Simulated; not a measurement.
# InSm3, PBE0: a self-consistent calculation at fixed positions

Program: an electronic-structure code (development build), plane waves with its own PAW datasets. The cell is a known structure type with other elements put in, at an estimated volume. It was generated, and needn't be a real material.

## Input

Lengths are in Å, energies in eV and positions fractional. Keys for the starting density, mixing and convergence are left out.

```yaml
crystal:
  lattice:
    - [4.972258, 0.0, 0.0]
    - [0.0, 4.972258, 0.0]
    - [0.0, 0.0, 4.972258]
  atoms:
    - { symbol: In, position: [0.0, 0.0, 0.0] }
    - { symbol: Sm, position: [0.0, 0.5, 0.5], spin: 5.0 }
    - { symbol: Sm, position: [0.5, 0.0, 0.5], spin: 5.0 }
    - { symbol: Sm, position: [0.5, 0.5, 0.0], spin: 5.0 }
kpoints:
  mp_grid: { grid: [4, 4, 4], shift: [0, 0, 0] }
magnetization:
  spin_polarized: true
scf:
  occupations: { method: fermi_dirac, width: 0.0348 }
hamiltonian:
  pseudopotentials: { kind: paw }
  xc: pbe0
basis:
  ecutwfc: 420
```

## Result

- Free energy: -30336.9502 eV per cell, -7584.2376 eV per atom (its zero depends on the PAW datasets)
- Energy extrapolated to zero smearing: -30336.9501 eV per cell
- Valence electrons: 61
- k-points at the start of the run: 10
- Spin: collinear
- Total spin moment of the cell: about 19.1 μB

Electrons near each atom are the smooth valence density's integral over a sphere (radii in Å: In 1.40, Sm 1.40). The spheres may overlap, only waves up to 11 Å⁻¹ are summed, and the values aren't ionic charges. The spin moments are the program's own, from other spheres that don't overlap.

| Atom | Electrons | Spin moment, μB |
|---|---|---|
| In 1 | 11.52 | 0.01 |
| Sm 2 | 13.86 | 6.08 |
| Sm 3 | 13.86 | 6.08 |
| Sm 4 | 13.86 | 6.08 |

Long-wave Fourier components of the smooth valence density, as its integral over the cell times exp(-iG·r), in electrons:

| h k l | d, Å | Re | Im |
|---|---|---|---|
| 0 0 1 | 4.972 | -1.84 | 0.00 |
| 0 1 0 | 4.972 | -1.84 | 0.00 |
| 1 0 0 | 4.972 | -1.84 | 0.00 |
| 0 1 1 | 3.516 | -1.38 | 0.00 |
| 0 1 -1 | 3.516 | -1.38 | 0.00 |
| 1 0 1 | 3.516 | -1.38 | 0.00 |
| 1 0 -1 | 3.516 | -1.38 | 0.00 |
| 1 1 0 | 3.516 | -1.38 | 0.00 |
| 1 -1 0 | 3.516 | -1.38 | 0.00 |
| 1 1 1 | 2.871 | 32.5 | 0.00 |
| 1 1 -1 | 2.871 | 32.5 | 0.00 |
| 1 -1 1 | 2.871 | 32.5 | 0.00 |
| 1 -1 -1 | 2.871 | 32.5 | 0.00 |
| 0 0 2 | 2.486 | 28.0 | 0.00 |

This state isn't known to be the ground state. A hybrid can settle in a wrong state on a partly filled d or f shell, so these values are doubtful.
